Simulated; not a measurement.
# Cs2Ge2Cd2, r2SCAN: a self-consistent calculation at fixed positions

Program: an electronic-structure code (development build), plane waves with its own PAW datasets. The cell is a known structure type with other elements put in, at an estimated volume. It was generated, and needn't be a real material.

## Input

Lengths are in Å, energies in eV and positions fractional. Keys for the starting density, mixing and convergence are left out.

```yaml
crystal:
  lattice:
    - [4.947822, 0.0, 0.0]
    - [-2.473911, 4.284944, 0.0]
    - [0.0, 0.0, 9.895644]
  atoms:
    - { symbol: Cs, position: [0.0, 0.0, 0.0] }
    - { symbol: Cs, position: [0.0, 0.0, 0.5] }
    - { symbol: Ge, position: [0.3333, 0.6667, 0.75] }
    - { symbol: Ge, position: [0.6666, 0.3333, 0.25] }
    - { symbol: Cd, position: [0.3333, 0.6667, 0.25] }
    - { symbol: Cd, position: [0.6666, 0.3333, 0.75] }
kpoints:
  mp_grid: { grid: [4, 4, 2], shift: [0.0, 0.0, 0.0] }
magnetization:
  spin_polarized: false
scf:
  occupations: { method: fermi_dirac }
  lower_state_search: "off"
hamiltonian:
  pseudopotentials: { kind: paw }
  xc: r2scan
basis:
  ecutwfc: 500
```

## Result

- Free energy: -36513.4749 eV per cell, -6085.5792 eV per atom (its zero depends on the PAW datasets)
- Energy extrapolated to zero smearing: -36513.3658 eV per cell
- Valence electrons: 86
- k-points at the start of the run: 14
- Spin: not polarised

Electrons near each atom are the smooth valence density's integral over a sphere (radii in Å: Cs 1.40, Ge 1.40, Cd 1.40). The spheres may overlap, only waves up to 11 Å⁻¹ are summed, and the values aren't ionic charges.

| Atom | Electrons |
|---|---|
| Cs 1 | 6.71 |
| Cs 2 | 6.71 |
| Ge 3 | 12.69 |
| Ge 4 | 12.69 |
| Cd 5 | 18.67 |
| Cd 6 | 18.67 |

Long-wave Fourier components of the smooth valence density, as its integral over the cell times exp(-iG·r), in electrons:

| h k l | d, Å | Re | Im |
|---|---|---|---|
| 0 0 2 | 4.948 | -46.7 | 0.00 |
| 0 1 0 | 4.285 | -17.6 | 0.00 |
| 1 0 0 | 4.285 | -17.6 | -0.01 |
| 1 -1 0 | 4.285 | -17.6 | -0.01 |
| 0 1 1 | 3.932 | 7.81 | 0.00 |
| 0 1 -1 | 3.932 | -7.81 | 0.00 |
| 1 0 1 | 3.932 | -7.81 | 0.00 |
| 1 0 -1 | 3.932 | 7.81 | 0.00 |
| 1 -1 1 | 3.932 | 7.81 | 0.00 |
| 1 -1 -1 | 3.932 | -7.81 | 0.00 |
| 0 1 2 | 3.239 | 31.1 | 0.00 |
| 0 1 -2 | 3.239 | 31.1 | 0.00 |
| 1 0 2 | 3.239 | 31.1 | 0.01 |
| 1 0 -2 | 3.239 | 31.1 | 0.01 |

This state isn't known to be the ground state.
